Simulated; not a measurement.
# I4Tl2Ag2, r2SCAN: a self-consistent calculation at fixed positions

Program: an electronic-structure code (development build), plane waves with its own PAW datasets. The cell is a known structure type with other elements put in, at an estimated volume, with no exact symmetry. It was generated, and needn't be a real material.

## Input

Lengths are in Å, energies in eV and positions fractional. Keys for the starting density, mixing and convergence are left out.

```yaml
crystal:
  lattice:
    - [-4.21827429, 4.2207304, 3.88195503]
    - [4.2409809, -4.22540237, 3.91176489]
    - [4.24210571, 4.24923379, -3.88704098]
  atoms:
    - { symbol: I, position: [0.703236, 0.192312, 0.876432] }
    - { symbol: I, position: [0.199277, 0.316743, 0.492656] }
    - { symbol: I, position: [0.334972, 0.821551, 0.141397] }
    - { symbol: I, position: [0.840502, 0.645515, 0.503077] }
    - { symbol: Tl, position: [0.258212, 0.276502, 0.02169] }
    - { symbol: Tl, position: [0.786192, 0.760274, 0.008692] }
    - { symbol: Ag, position: [0.264955, 0.73947, 0.497587] }
    - { symbol: Ag, position: [0.743711, 0.228305, 0.505997] }
kpoints:
  mp_grid: { grid: [3, 3, 3], shift: [0.5, 0.5, 0.0] }
magnetization:
  spin_polarized: false
scf:
  occupations: { method: fermi_dirac }
  lower_state_search: "off"
hamiltonian:
  pseudopotentials: { kind: paw }
  xc: r2scan
basis:
  ecutwfc: 500
```

## Result

- Free energy: -68241.3117 eV per cell, -8530.1640 eV per atom (its zero depends on the PAW datasets)
- Energy extrapolated to zero smearing: -68241.3116 eV per cell
- Valence electrons: 132
- k-points at the start of the run: 14
- Spin: not polarised

Electrons near each atom are the smooth valence density's integral over a sphere (radii in Å: I 1.40, Tl 1.40, Ag 1.40). The spheres may overlap, only waves up to 11 Å⁻¹ are summed, and the values aren't ionic charges.

| Atom | Electrons |
|---|---|
| I 1 | 15.10 |
| I 2 | 15.10 |
| I 3 | 15.10 |
| I 4 | 15.11 |
| Tl 5 | 11.12 |
| Tl 6 | 11.11 |
| Ag 7 | 17.93 |
| Ag 8 | 17.97 |

Long-wave Fourier components of the smooth valence density, as its integral over the cell times exp(-iG·r), in electrons:

| h k l | d, Å | Re | Im |
|---|---|---|---|
| 0 0 1 | 6.011 | -22.2 | -3.15 |
| 1 -1 0 | 5.977 | -25.8 | 2.13 |
| 0 1 0 | 5.756 | -3.22 | -2.05 |
| 0 1 -1 | 5.739 | 1.34 | 1.26 |
| 1 0 0 | 5.732 | 0.37 | -0.34 |
| 1 0 -1 | 5.723 | 6.11 | 0.68 |
| 1 -1 -1 | 4.241 | 16.3 | 1.88 |
| 1 -1 1 | 4.235 | 18.1 | -1.05 |
| 1 1 -1 | 3.897 | 2.60 | -2.88 |
| 0 1 1 | 3.423 | 30.3 | -0.40 |
| 1 0 1 | 3.416 | -29.3 | 4.65 |
| 0 1 -2 | 3.412 | -31.1 | -2.29 |
| 1 -2 0 | 3.412 | -32.6 | 7.97 |
| 1 0 -2 | 3.410 | 28.7 | -1.27 |

This state isn't known to be the ground state.
